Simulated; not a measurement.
# Sn4Co4Er4, r2SCAN: a self-consistent calculation at fixed positions

Program: an electronic-structure code (development build), plane waves with its own PAW datasets. The cell is strained, with displaced atoms. It was generated, and needn't be a real material.

## Input

Lengths are in Å, energies in eV and positions fractional. Keys for the starting density, mixing and convergence are left out.

```yaml
crystal:
  lattice:
    - [7.393002, -0.037211, 0.01833]
    - [-0.023557, 4.59981, 0.08359]
    - [0.019218, 0.138437, 7.667242]
  atoms:
    - { symbol: Sn, position: [0.77449, 0.235295, 0.623506] }
    - { symbol: Sn, position: [0.760765, 0.775651, 0.112745] }
    - { symbol: Sn, position: [0.2736, 0.243676, 0.85486] }
    - { symbol: Sn, position: [0.242498, 0.690776, 0.38466] }
    - { symbol: Co, position: [0.139512, 0.269692, 0.57543] }
    - { symbol: Co, position: [0.329426, 0.738442, 0.054407] }
    - { symbol: Co, position: [0.638725, 0.235221, 0.949287] }
    - { symbol: Co, position: [0.887874, 0.719902, 0.445935] }
    - { symbol: Er, position: [0.030676, 0.276516, 0.187538] }
    - { symbol: Er, position: [0.48581, 0.806307, 0.668908] }
    - { symbol: Er, position: [0.555194, 0.272833, 0.336538] }
    - { symbol: Er, position: [0.952788, 0.727659, 0.802044] }
kpoints:
  mp_grid: { grid: [3, 4, 3], shift: [0.0, 0.0, 0.5] }
magnetization:
  spin_polarized: false
scf:
  occupations: { method: fermi_dirac, width: 0.0124 }
hamiltonian:
  pseudopotentials: { kind: paw }
  xc: r2scan
basis:
  ecutwfc: 500
```

## Result

- Free energy: -93066.2729 eV per cell, -7755.5227 eV per atom (its zero depends on the PAW datasets)
- Energy extrapolated to zero smearing: -93066.2311 eV per cell
- Valence electrons: 212
- k-points at the start of the run: 19
- Spin: not polarised

Electrons near each atom are the smooth valence density's integral over a sphere (radii in Å: Sn 1.40, Co 1.39, Er 1.40). The spheres may overlap, only waves up to 11 Å⁻¹ are summed, and the values aren't ionic charges.

| Atom | Electrons |
|---|---|
| Sn 1 | 12.55 |
| Sn 2 | 12.44 |
| Sn 3 | 12.44 |
| Sn 4 | 12.53 |
| Co 5 | 16.62 |
| Co 6 | 16.28 |
| Co 7 | 16.38 |
| Co 8 | 16.47 |
| Er 9 | 19.97 |
| Er 10 | 20.03 |
| Er 11 | 20.01 |
| Er 12 | 20.03 |

Long-wave Fourier components of the smooth valence density, as its integral over the cell times exp(-iG·r), in electrons:

| h k l | d, Å | Re | Im |
|---|---|---|---|
| 0 0 1 | 7.663 | -6.32 | 4.73 |
| 1 0 0 | 7.393 | 6.08 | 3.32 |
| 1 0 1 | 5.335 | -7.36 | -2.53 |
| 1 0 -1 | 5.307 | -6.93 | 2.00 |
| 0 1 0 | 4.597 | -6.95 | -1.78 |
| 0 1 1 | 4.007 | -6.92 | 11.6 |
| 1 -1 0 | 3.922 | -13.9 | 1.18 |
| 1 1 0 | 3.886 | -10.2 | 10.4 |
| 0 1 -1 | 3.881 | 15.8 | -9.92 |
| 0 0 2 | 3.832 | 0.43 | -4.51 |
| 2 0 0 | 3.696 | 9.58 | -0.41 |
| 1 -1 -1 | 3.532 | -6.87 | -2.09 |
| 1 1 1 | 3.514 | 12.1 | -13.3 |
| 1 -1 1 | 3.452 | -2.19 | 1.56 |

This state isn't known to be the ground state.
